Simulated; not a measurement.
# SmCo5, PBE +U: a self-consistent calculation at fixed positions

Program: an electronic-structure code (development build), plane waves with its own PAW datasets. The cell is strained, with displaced atoms. It was generated, and needn't be a real material.

## Input

Lengths are in Å, energies in eV and positions fractional. Keys for the starting density, mixing and convergence are left out.

```yaml
crystal:
  lattice:
    - [5.085376, 0.071915, 0.064769]
    - [-2.480408, 4.35635, -0.087221]
    - [0.051328, -0.05018, 3.930417]
  atoms:
    - { symbol: Sm, position: [0.978597, 0.959069, 0.016635], spin: 5.0 }
    - { symbol: Co, position: [0.288623, 0.658066, 0.054522], spin: -3.0 }
    - { symbol: Co, position: [0.677501, 0.32725, 0.999018], spin: 3.0 }
    - { symbol: Co, position: [0.563781, 0.018192, 0.467573], spin: -3.0 }
    - { symbol: Co, position: [0.519833, 0.506177, 0.505521], spin: 3.0 }
    - { symbol: Co, position: [0.019121, 0.544879, 0.480059], spin: -3.0 }
kpoints:
  mp_grid: { grid: [4, 4, 5], shift: [0.0, 0.5, 0.0] }
magnetization:
  spin_polarized: true
scf:
  occupations: { method: cold, width: 0.0177 }
hamiltonian:
  pseudopotentials: { kind: paw }
  xc: pbe
  hubbard:
    projectors: all-electron-ortho-atomic
    sites:
      - { species: Co, l: d, u: 6.08, j: 0.57 }
      - { species: Sm, l: f, u: 5.73, j: 0.56 }
basis:
  ecutwfc: 420
```

## Result

- Free energy: -33860.8111 eV per cell, -5643.4685 eV per atom (its zero depends on the PAW datasets)
- Energy extrapolated to zero smearing: -33860.8111 eV per cell
- Valence electrons: 101
- k-points at the start of the run: 40
- Spin: collinear
- Total spin moment of the cell: about 4.7 μB

Electrons near each atom are the smooth valence density's integral over a sphere (radii in Å: Sm 1.40, Co 1.39). The spheres may overlap, only waves up to 11 Å⁻¹ are summed, and the values aren't ionic charges. The spin moments are the program's own, from other spheres that don't overlap.

| Atom | Electrons | Spin moment, μB |
|---|---|---|
| Sm 1 | 14.00 | 5.75 |
| Co 2 | 17.00 | -1.73 |
| Co 3 | 16.82 | 1.83 |
| Co 4 | 16.78 | -1.78 |
| Co 5 | 16.70 | 1.88 |
| Co 6 | 17.08 | -1.67 |

Long-wave Fourier components of the smooth valence density, as its integral over the cell times exp(-iG·r), in electrons:

| h k l | d, Å | Re | Im |
|---|---|---|---|
| 1 0 0 | 4.455 | -11.8 | 6.31 |
| 0 1 0 | 4.390 | -17.6 | 5.29 |
| 1 -1 0 | 4.345 | -20.9 | -2.03 |
| 0 0 1 | 3.929 | -3.64 | -9.96 |
| 1 -1 1 | 2.966 | 8.33 | 3.43 |
| 0 1 -1 | 2.966 | 4.43 | -1.47 |
| 1 0 1 | 2.961 | 8.34 | -3.49 |
| 1 0 -1 | 2.932 | 14.8 | -4.32 |
| 0 1 1 | 2.891 | 12.1 | -1.60 |
| 1 -1 -1 | 2.864 | 1.07 | -9.13 |
| 1 1 0 | 2.568 | 20.1 | 14.6 |
| 2 -1 0 | 2.541 | 14.9 | -1.69 |
| 1 -2 0 | 2.505 | 16.9 | 4.99 |
| 2 0 0 | 2.227 | 17.9 | -14.4 |

A later search on this cell and these settings reached a lower state, so the state above isn't the ground state. An open f shell has many self-consistent states, and a run often ends in a higher one.
